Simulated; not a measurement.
# S4Tl3Ta, r2SCAN: a self-consistent calculation at fixed positions

Program: an electronic-structure code (development build), plane waves with its own PAW datasets. The cell is disordered. It was generated, and needn't be a real material.

## Input

Lengths are in Å, energies in eV and positions fractional. Keys for the starting density, mixing and convergence are left out.

```yaml
crystal:
  lattice:
    - [7.231784, 0.895877, 1.745067]
    - [-1.0505, 5.700974, -0.199216]
    - [0.02158, -0.397717, 5.705128]
  atoms:
    - { symbol: S, position: [0.014356, 0.59879, 0.448082] }
    - { symbol: S, position: [0.403511, 0.65595, 0.43695] }
    - { symbol: S, position: [0.645617, 0.464507, 0.655498] }
    - { symbol: S, position: [0.93125, 0.424432, 0.882292] }
    - { symbol: Tl, position: [0.293015, 0.152179, 0.67045] }
    - { symbol: Tl, position: [0.282964, 0.680827, 0.974933] }
    - { symbol: Tl, position: [0.532837, 0.192181, 0.102915] }
    - { symbol: Ta, position: [0.940569, 0.068966, 0.264403] }
kpoints:
  mp_grid: { grid: [3, 3, 3], shift: [0.0, 0.0, 0.5] }
magnetization:
  spin_polarized: false
scf:
  occupations: { method: fermi_dirac, width: 0.0949 }
  lower_state_search: "off"
hamiltonian:
  pseudopotentials: { kind: paw }
  xc: r2scan
basis:
  ecutwfc: 500
```

## Result

- Free energy: -47936.4875 eV per cell, -5992.0609 eV per atom (its zero depends on the PAW datasets)
- Energy extrapolated to zero smearing: -47936.3792 eV per cell
- Valence electrons: 76
- k-points at the start of the run: 14
- Spin: not polarised

Electrons near each atom are the smooth valence density's integral over a sphere (radii in Å: S 1.32, Tl 1.40, Ta 1.40). The spheres may overlap, only waves up to 11 Å⁻¹ are summed, and the values aren't ionic charges.

| Atom | Electrons |
|---|---|
| S 1 | 4.97 |
| S 2 | 5.04 |
| S 3 | 4.97 |
| S 4 | 5.01 |
| Tl 5 | 11.19 |
| Tl 6 | 11.19 |
| Tl 7 | 11.16 |
| Ta 8 | 10.50 |

Long-wave Fourier components of the smooth valence density, as the integral over the cell of the density times exp(-iG·r), in electrons:

| h k l | d, Å | Re | Im |
|---|---|---|---|
| 1 0 0 | 7.290 | -3.70 | -12.9 |
| 0 1 0 | 5.764 | -0.80 | -9.75 |
| 0 0 1 | 5.546 | 4.83 | -1.84 |
| 1 0 1 | 4.980 | 3.86 | -6.71 |
| 1 -1 0 | 4.619 | -6.62 | -4.69 |
| 1 1 0 | 4.429 | 9.11 | 2.87 |
| 0 1 -1 | 4.191 | -0.23 | 8.62 |
| 1 0 -1 | 4.005 | -13.5 | 3.06 |
| 1 -1 1 | 3.994 | -4.28 | 3.15 |
| 0 1 1 | 3.826 | 0.37 | -9.26 |
| 2 0 0 | 3.645 | 4.46 | 11.3 |
| 1 1 1 | 3.577 | 16.5 | -4.13 |
| 2 0 1 | 3.415 | 0.27 | -17.8 |
| 1 1 -1 | 3.356 | -3.38 | 18.6 |

This state isn't known to be the ground state.
